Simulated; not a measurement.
# Se6Ta4, r2SCAN: a self-consistent calculation at fixed positions

Program: an electronic-structure code (development build), plane waves with its own PAW datasets. The cell is a known structure type with other elements put in, then strained and with its atoms displaced. It was generated, and needn't be a real material.

## Input

Lengths are in Å, energies in eV and positions fractional. Keys for the starting density, mixing and convergence are left out.

```yaml
crystal:
  lattice:
    - [-0.010028, 3.276906, 0.046537]
    - [0.420804, -1.543389, 6.942407]
    - [9.58511, -1.667822, 0.073621]
  atoms:
    - { symbol: Se, position: [0.122982, 0.243633, 0.98623] }
    - { symbol: Se, position: [0.881413, 0.771851, 0.023646] }
    - { symbol: Ta, position: [0.231768, 0.084362, 0.387938] }
    - { symbol: Ta, position: [0.750295, 0.935121, 0.603025] }
    - { symbol: Ta, position: [0.438143, 0.978896, 0.862439] }
    - { symbol: Ta, position: [0.587365, 0.037069, 0.144674] }
    - { symbol: Se, position: [0.192484, 0.660373, 0.714277] }
    - { symbol: Se, position: [0.828478, 0.338135, 0.294484] }
    - { symbol: Se, position: [0.414886, 0.22194, 0.64178] }
    - { symbol: Se, position: [0.603962, 0.784449, 0.358614] }
kpoints:
  mp_grid: { grid: [6, 3, 2], shift: [0.0, 0.5, 0.0] }
magnetization:
  spin_polarized: false
scf:
  occupations: { method: fermi_dirac }
  lower_state_search: "off"
hamiltonian:
  pseudopotentials: { kind: paw }
  xc: r2scan
basis:
  ecutwfc: 500
```

## Result

- Free energy: -72653.5298 eV per cell, -7265.3530 eV per atom (its zero depends on the PAW datasets)
- Energy extrapolated to zero smearing: -72653.4624 eV per cell
- Valence electrons: 148
- k-points at the start of the run: 20
- Spin: not polarised

Electrons near each atom are the smooth valence density's integral over a sphere (radii in Å: Se 1.40, Ta 1.40). The spheres may overlap, only waves up to 11 Å⁻¹ are summed, and the values aren't ionic charges.

| Atom | Electrons |
|---|---|
| Se 1 | 15.20 |
| Se 2 | 15.19 |
| Ta 3 | 11.49 |
| Ta 4 | 11.36 |
| Ta 5 | 11.27 |
| Ta 6 | 11.38 |
| Se 7 | 15.05 |
| Se 8 | 15.23 |
| Se 9 | 15.23 |
| Se 10 | 15.20 |

Long-wave Fourier components of the smooth valence density, as its integral over the cell times exp(-iG·r), in electrons:

| h k l | d, Å | Re | Im |
|---|---|---|---|
| 0 0 1 | 9.557 | -0.08 | -1.58 |
| 0 1 0 | 6.959 | 34.8 | -2.65 |
| 0 1 1 | 5.822 | -6.29 | -0.48 |
| 0 1 -1 | 5.448 | 8.32 | 1.69 |
| 0 0 2 | 4.779 | -2.70 | 0.09 |
| 0 1 2 | 4.074 | 9.30 | -0.86 |
| 0 1 -2 | 3.817 | 16.1 | 0.12 |
| 0 2 0 | 3.479 | -32.1 | 0.46 |
| 0 2 1 | 3.345 | 11.5 | 2.36 |
| 0 2 -1 | 3.199 | -20.5 | -0.40 |
| 0 0 3 | 3.186 | 50.4 | -1.96 |
| 1 0 0 | 3.169 | -4.32 | 1.30 |
| 1 0 -1 | 3.160 | -10.3 | 1.98 |
| 1 -1 -1 | 3.138 | -3.81 | 1.95 |

This state isn't known to be the ground state.
